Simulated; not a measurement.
# Sn2Sc2Pd4, a composed functional: a self-consistent calculation at fixed positions

Program: an electronic-structure code (development build), plane waves with its own PAW datasets. The cell is a slab in vacuum. It was generated, and needn't be a real material.

## Input

Lengths are in Å, energies in eV and positions fractional. Keys for the starting density, mixing and convergence are left out.

```yaml
crystal:
  lattice:
    - [4.572037, 0.0, 0.0]
    - [2.239117, 3.960637, 0.0]
    - [0.0, 0.0, 23.32545794]
  atoms:
    - { symbol: Sn, position: [0.804058, 0.76941, 0.479274] }
    - { symbol: Sn, position: [0.15446, 0.094302, 0.63559129] }
    - { symbol: Sc, position: [0.19639, 0.058084, 0.39961713] }
    - { symbol: Sc, position: [0.460314, 0.441245, 0.54770732] }
    - { symbol: Pd, position: [0.452236, 0.422872, 0.42560434] }
    - { symbol: Pd, position: [0.766412, 0.773804, 0.59045582] }
    - { symbol: Pd, position: [0.756165, 0.838464, 0.36440871] }
    - { symbol: Pd, position: [0.121267, 0.173252, 0.52188933] }
kpoints:
  mp_grid: { grid: [5, 5, 1], shift: [0.5, 0.5, 0.0] }
magnetization:
  spin_polarized: false
scf:
  occupations: { method: fermi_dirac }
  lower_state_search: "off"
hamiltonian:
  pseudopotentials: { kind: paw }
  xc: { exchange: r2scan, correlation: pbesol }
efield:
  axis: 3
  dipole_correction: true
basis:
  ecutwfc: 500
```

## Result

- Free energy: -44361.9065 eV per cell, -5545.2383 eV per atom (its zero depends on the PAW datasets)
- Energy extrapolated to zero smearing: -44361.8469 eV per cell
- Valence electrons: 122
- k-points at the start of the run: 13
- Spin: not polarised

Electrons near each atom are the smooth valence density's integral over a sphere (radii in Å: Sn 1.40, Sc 1.40, Pd 1.40). The spheres may overlap, only waves up to 11 Å⁻¹ are summed, and the values aren't ionic charges.

| Atom | Electrons |
|---|---|
| Sn 1 | 12.51 |
| Sn 2 | 12.19 |
| Sc 3 | 9.72 |
| Sc 4 | 9.69 |
| Pd 5 | 17.46 |
| Pd 6 | 17.47 |
| Pd 7 | 17.36 |
| Pd 8 | 17.63 |

Long-wave Fourier components of the smooth valence density, as its integral over the cell times exp(-iG·r), in electrons:

| h k l | d, Å | Re | Im |
|---|---|---|---|
| 0 0 1 | 23.326 | -102 | -3.99 |
| 0 0 2 | 11.663 | 55.1 | 5.00 |
| 0 0 3 | 7.775 | -6.16 | -1.97 |
| 0 0 4 | 5.831 | -22.0 | -3.60 |
| 0 0 5 | 4.665 | 23.5 | 8.65 |
| 1 0 0 | 3.980 | 2.62 | 6.20 |
| 0 1 0 | 3.961 | 12.9 | 5.60 |
| 1 1 0 | 3.939 | -21.7 | -0.87 |
| 1 0 1 | 3.923 | 4.60 | 4.00 |
| 1 0 -1 | 3.923 | -7.61 | -11.9 |
| 0 1 1 | 3.905 | -2.65 | -0.85 |
| 0 1 -1 | 3.905 | -12.3 | -4.48 |
| 0 0 6 | 3.888 | -8.67 | -10.7 |
| 1 1 1 | 3.884 | 29.3 | -0.02 |

This state isn't known to be the ground state.
